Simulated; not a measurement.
# YbPd2Si2, a composed functional: a self-consistent calculation at fixed positions

Program: an electronic-structure code (development build), plane waves with its own PAW datasets. The cell matches entry 1538947 of the Crystallography Open Database, at 0.975 times its volume per atom.

## Input

Lengths are in Å, energies in eV and positions fractional. Keys for the starting density, mixing and convergence are left out.

```yaml
crystal:
  lattice:
    - [-2.03192142, 2.03192142, 4.89832886]
    - [2.03192142, -2.03192142, 4.89832886]
    - [2.03192142, 2.03192142, -4.89832886]
  atoms:
    - { symbol: Yb, position: [0.0, 0.0, 0.0], spin: 1.0 }
    - { symbol: Pd, position: [0.75, 0.25, 0.5], spin: 1.0 }
    - { symbol: Pd, position: [0.25, 0.75, 0.5], spin: 1.0 }
    - { symbol: Si, position: [0.375, 0.375, 0.0], spin: 0.0 }
    - { symbol: Si, position: [0.625, 0.625, 0.0], spin: 0.0 }
kpoints:
  mp_grid: { grid: [5, 5, 6], shift: [0, 0, 0] }
magnetization:
  spin_polarized: true
scf:
  occupations: { method: cold, width: 0.1685 }
hamiltonian:
  pseudopotentials: { kind: paw }
  xc:
    exchange: hjs_pbesol
    correlation: pbesol
    exx: { coeff: 0.252, omega: 0.284 }
basis:
  ecutwfc: 420
```

## Result

- Free energy: -28817.6398 eV per cell, -5763.5280 eV per atom (its zero depends on the PAW datasets)
- Energy extrapolated to zero smearing: -28817.6376 eV per cell
- Valence electrons: 68
- k-points at the start of the run: 48
- Spin: collinear, with every site's spin moment under 0.01 μB

Electrons near each atom are the smooth valence density's integral over a sphere (radii in Å: Yb 1.40, Pd 1.40, Si 1.40). The spheres may overlap, only waves up to 11 Å⁻¹ are summed, and the values aren't ionic charges.

| Atom | Electrons |
|---|---|
| Yb 1 | 22.15 |
| Pd 2 | 17.79 |
| Pd 3 | 17.79 |
| Si 4 | 3.86 |
| Si 5 | 3.86 |

Long-wave Fourier components of the smooth valence density, as its integral over the cell times exp(-iG·r), in electrons:

| h k l | d, Å | Re | Im |
|---|---|---|---|
| 1 1 -1 | 4.898 | -9.88 | 0.00 |
| 0 1 0 | 3.754 | 16.0 | 0.00 |
| 0 1 -1 | 3.754 | 16.0 | 0.00 |
| 1 0 0 | 3.754 | 16.0 | 0.00 |
| 1 0 -1 | 3.754 | 16.0 | 0.00 |
| 0 0 1 | 2.874 | -4.57 | 0.00 |
| 1 -1 0 | 2.874 | -4.59 | 0.00 |
| 1 2 -2 | 2.546 | 15.6 | 0.00 |
| 1 2 -1 | 2.546 | 15.6 | 0.00 |
| 2 1 -2 | 2.546 | 15.6 | 0.00 |
| 2 1 -1 | 2.546 | 15.6 | 0.00 |
| 0 2 -1 | 2.479 | 34.0 | 0.00 |
| 1 1 0 | 2.479 | 34.0 | 0.00 |
| 1 1 -2 | 2.479 | 34.0 | 0.00 |

This state isn't known to be the ground state.
